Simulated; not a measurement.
# Ru4Lu2, PBE: a self-consistent calculation at fixed positions

Program: an electronic-structure code (development build), plane waves with its own PAW datasets. The cell is a known structure type with other elements put in, then strained and with its atoms displaced. It was generated, and needn't be a real material.

## Input

Lengths are in Å, energies in eV and positions fractional. Keys for the starting density, mixing and convergence are left out.

```yaml
crystal:
  lattice:
    - [0.131515, 3.702237, 3.654567]
    - [3.816258, 0.107835, 3.678247]
    - [3.789965, 3.699624, 0.134128]
  atoms:
    - { symbol: Ru, position: [0.604452, 0.619476, 0.633591] }
    - { symbol: Ru, position: [0.093188, 0.571117, 0.685361] }
    - { symbol: Ru, position: [0.678333, 0.649707, 0.120895] }
    - { symbol: Ru, position: [0.564245, 0.13431, 0.66413] }
    - { symbol: Lu, position: [0.97081, 0.047083, 0.029619] }
    - { symbol: Lu, position: [0.192127, 0.3044, 0.264713] }
kpoints:
  mp_grid: { grid: [4, 4, 4], shift: [0.0, 0.5, 0.0] }
magnetization:
  spin_polarized: false
scf:
  occupations: { method: fermi_dirac }
  lower_state_search: "off"
hamiltonian:
  pseudopotentials: { kind: paw }
  xc: pbe
basis:
  ecutwfc: 420
```

## Result

- Free energy: -52979.4289 eV per cell, -8829.9048 eV per atom (its zero depends on the PAW datasets)
- Energy extrapolated to zero smearing: -52979.3406 eV per cell
- Valence electrons: 114
- k-points at the start of the run: 32
- Spin: not polarised

Electrons near each atom are the smooth valence density's integral over a sphere (radii in Å: Ru 1.40, Lu 1.40). The spheres may overlap, only waves up to 11 Å⁻¹ are summed, and the values aren't ionic charges.

| Atom | Electrons |
|---|---|
| Ru 1 | 15.45 |
| Ru 2 | 15.81 |
| Ru 3 | 15.74 |
| Ru 4 | 15.56 |
| Lu 5 | 23.24 |
| Lu 6 | 23.22 |

Long-wave Fourier components of the smooth valence density, as the integral over the cell of the density times exp(-iG·r), in electrons:

| h k l | d, Å | Re | Im |
|---|---|---|---|
| 1 1 1 | 4.370 | 1.63 | 0.66 |
| 0 1 0 | 4.201 | -6.53 | -10.6 |
| 1 0 0 | 4.168 | 11.0 | 1.34 |
| 0 0 1 | 4.160 | 7.57 | -1.46 |
| 0 1 1 | 3.734 | 3.84 | -1.45 |
| 1 0 1 | 3.645 | 8.56 | -5.79 |
| 1 1 0 | 3.596 | -12.9 | -3.26 |
| 1 2 1 | 2.647 | 25.1 | -17.6 |
| 1 1 2 | 2.645 | 30.1 | -10.1 |
| 2 1 1 | 2.598 | 27.8 | -4.47 |
| 1 -1 0 | 2.573 | 26.2 | 14.1 |
| 1 0 -1 | 2.537 | 28.2 | 17.0 |
| 0 1 -1 | 2.523 | 28.2 | 0.47 |
| 1 2 2 | 2.290 | 8.29 | -35.6 |

This state isn't known to be the ground state.
